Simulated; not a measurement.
# O10RbNb3Sr2, r2SCAN: a self-consistent calculation at fixed positions

Program: an electronic-structure code (development build), plane waves with its own PAW datasets. The cell matches entry 1526803 of the Crystallography Open Database, at 1.000 times its volume per atom.

## Input

Lengths are in Å, energies in eV and positions fractional. Keys for the starting density, mixing and convergence are left out.

```yaml
crystal:
  lattice:
    - [3.8944, 0.0, 0.0]
    - [0.0, 3.8944, 0.0]
    - [0.0, 0.0, 15.271]
  atoms:
    - { symbol: O, position: [0.0, 0.5, 0.265] }
    - { symbol: O, position: [0.5, 0.0, 0.265] }
    - { symbol: O, position: [0.0, 0.5, 0.735] }
    - { symbol: O, position: [0.5, 0.0, 0.735] }
    - { symbol: O, position: [0.0, 0.0, 0.4] }
    - { symbol: O, position: [0.0, 0.0, 0.6] }
    - { symbol: Rb, position: [0.5, 0.5, 0.5] }
    - { symbol: O, position: [0.0, 0.5, 0.0] }
    - { symbol: O, position: [0.5, 0.0, 0.0] }
    - { symbol: Nb, position: [0.0, 0.0, 0.0] }
    - { symbol: Nb, position: [0.0, 0.0, 0.2887] }
    - { symbol: Nb, position: [0.0, 0.0, 0.7113] }
    - { symbol: Sr, position: [0.5, 0.5, 0.1461] }
    - { symbol: Sr, position: [0.5, 0.5, 0.8539] }
    - { symbol: O, position: [0.0, 0.0, 0.129] }
    - { symbol: O, position: [0.0, 0.0, 0.871] }
kpoints:
  mp_grid: { grid: [5, 5, 2], shift: [0.5, 0.5, 0.0] }
magnetization:
  spin_polarized: false
scf:
  occupations: { method: gaussian, width: 0.0305 }
  lower_state_search: "off"
hamiltonian:
  pseudopotentials: { kind: paw }
  xc: r2scan
basis:
  ecutwfc: 500
```

## Result

- Free energy: -29787.5676 eV per cell, -1861.7230 eV per atom (its zero depends on the PAW datasets)
- Energy extrapolated to zero smearing: -29787.5676 eV per cell
- Valence electrons: 128
- k-points at the start of the run: 12
- Spin: not polarised

Electrons near each atom are the smooth valence density's integral over a sphere (radii in Å: O 0.95, Rb 1.40, Nb 1.40, Sr 1.40). The spheres may overlap, only waves up to 11 Å⁻¹ are summed, and the values aren't ionic charges.

| Atom | Electrons |
|---|---|
| O 1 | 5.83 |
| O 2 | 5.83 |
| O 3 | 5.83 |
| O 4 | 5.83 |
| O 5 | 5.83 |
| O 6 | 5.83 |
| Rb 7 | 7.44 |
| O 8 | 5.86 |
| O 9 | 5.86 |
| Nb 10 | 12.30 |
| Nb 11 | 12.50 |
| Nb 12 | 12.50 |
| Sr 13 | 8.03 |
| Sr 14 | 8.03 |
| O 15 | 5.75 |
| O 16 | 5.75 |

Long-wave Fourier components of the smooth valence density, as its integral over the cell times exp(-iG·r), in electrons:

| h k l | d, Å | Re | Im |
|---|---|---|---|
| 0 0 1 | 15.271 | 17.7 | 0.00 |
| 0 0 2 | 7.636 | -13.8 | 0.00 |
| 0 0 3 | 5.090 | 15.2 | 0.00 |
| 0 1 0 | 3.894 | 28.2 | 0.00 |
| 1 0 0 | 3.894 | 28.2 | 0.00 |
| 0 0 4 | 3.818 | 23.3 | 0.00 |
| 0 1 1 | 3.774 | 1.21 | 0.00 |
| 0 1 -1 | 3.774 | 1.21 | 0.00 |
| 1 0 1 | 3.774 | 1.21 | 0.00 |
| 1 0 -1 | 3.774 | 1.21 | 0.00 |
| 0 1 2 | 3.469 | -5.29 | 0.00 |
| 0 1 -2 | 3.469 | -5.29 | 0.00 |
| 1 0 2 | 3.469 | -5.29 | 0.00 |
| 1 0 -2 | 3.469 | -5.29 | 0.00 |

This state isn't known to be the ground state.
